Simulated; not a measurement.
# Br5Ru2, B3LYP: a self-consistent calculation at fixed positions

Program: an electronic-structure code (development build), plane waves with its own PAW datasets. The cell is a crystal's, with a point defect. It was generated, and needn't be a real material.

## Input

Lengths are in Å, energies in eV and positions fractional. Keys for the starting density, mixing and convergence are left out.

```yaml
crystal:
  lattice:
    - [3.235406, 5.601658, 0.004293]
    - [-3.286329, 5.631058, 0.025741]
    - [-0.019356, 0.015648, 5.872828]
  atoms:
    - { symbol: Br, position: [0.307444, 0.687664, 0.25625] }
    - { symbol: Br, position: [0.999046, 0.312439, 0.249287] }
    - { symbol: Br, position: [0.689423, 0.310561, 0.745825] }
    - { symbol: Br, position: [0.695654, 0.000649, 0.251202] }
    - { symbol: Br, position: [0.000782, 0.688846, 0.757593] }
    - { symbol: Ru, position: [0.005097, 0.005238, 0.002793] }
    - { symbol: Ru, position: [0.995949, 7.5e-05, 0.501237] }
kpoints:
  mp_grid: { grid: [2, 2, 2], shift: [0, 0, 0] }
magnetization:
  spin_polarized: false
scf:
  occupations: { method: fermi_dirac, width: 0.0497 }
hamiltonian:
  pseudopotentials: { kind: paw }
  xc: b3lyp
basis:
  ecutwfc: 420
```

## Result

The hybrid ran on the mesh above. Its free energy and density were then corrected to a 3×3×3 mesh, by adding the change that a BLYP run showed between the two meshes.

- Free energy: -25751.3706 eV per cell, -3678.7672 eV per atom (its zero depends on the PAW datasets)
- Valence electrons: 67
- k-points at the start of the run: 8
- Spin: not polarised

Electrons near each atom are the smooth valence density's integral over a sphere (radii in Å: Br 1.40, Ru 1.40). The spheres may overlap, only waves up to 11 Å⁻¹ are summed, and the values aren't ionic charges.

| Atom | Electrons |
|---|---|
| Br 1 | 6.15 |
| Br 2 | 6.16 |
| Br 3 | 6.15 |
| Br 4 | 6.10 |
| Br 5 | 6.13 |
| Ru 6 | 15.04 |
| Ru 7 | 15.09 |

Long-wave Fourier components of the smooth valence density, as its integral over the cell times exp(-iG·r), in electrons:

| h k l | d, Å | Re | Im |
|---|---|---|---|
| 0 0 1 | 5.873 | -0.13 | -5.70 |
| 0 1 0 | 5.662 | 24.2 | -0.47 |
| 1 0 0 | 5.618 | 32.2 | 5.05 |
| 1 1 0 | 5.616 | 32.1 | 4.82 |
| 0 1 1 | 4.093 | -0.05 | -4.65 |
| 1 1 1 | 4.070 | -4.34 | 0.38 |
| 1 0 -1 | 4.066 | 4.42 | -1.85 |
| 0 1 -1 | 4.059 | -0.01 | 4.08 |
| 1 0 1 | 4.053 | -3.75 | 0.54 |
| 1 1 -1 | 4.048 | 3.58 | -2.21 |
| 1 -1 0 | 3.261 | 12.3 | 3.37 |
| 1 2 0 | 3.260 | 12.3 | 2.37 |
| 2 1 0 | 3.234 | 13.6 | -2.42 |
| 0 0 2 | 2.936 | 5.03 | -0.14 |

This state isn't known to be the ground state.
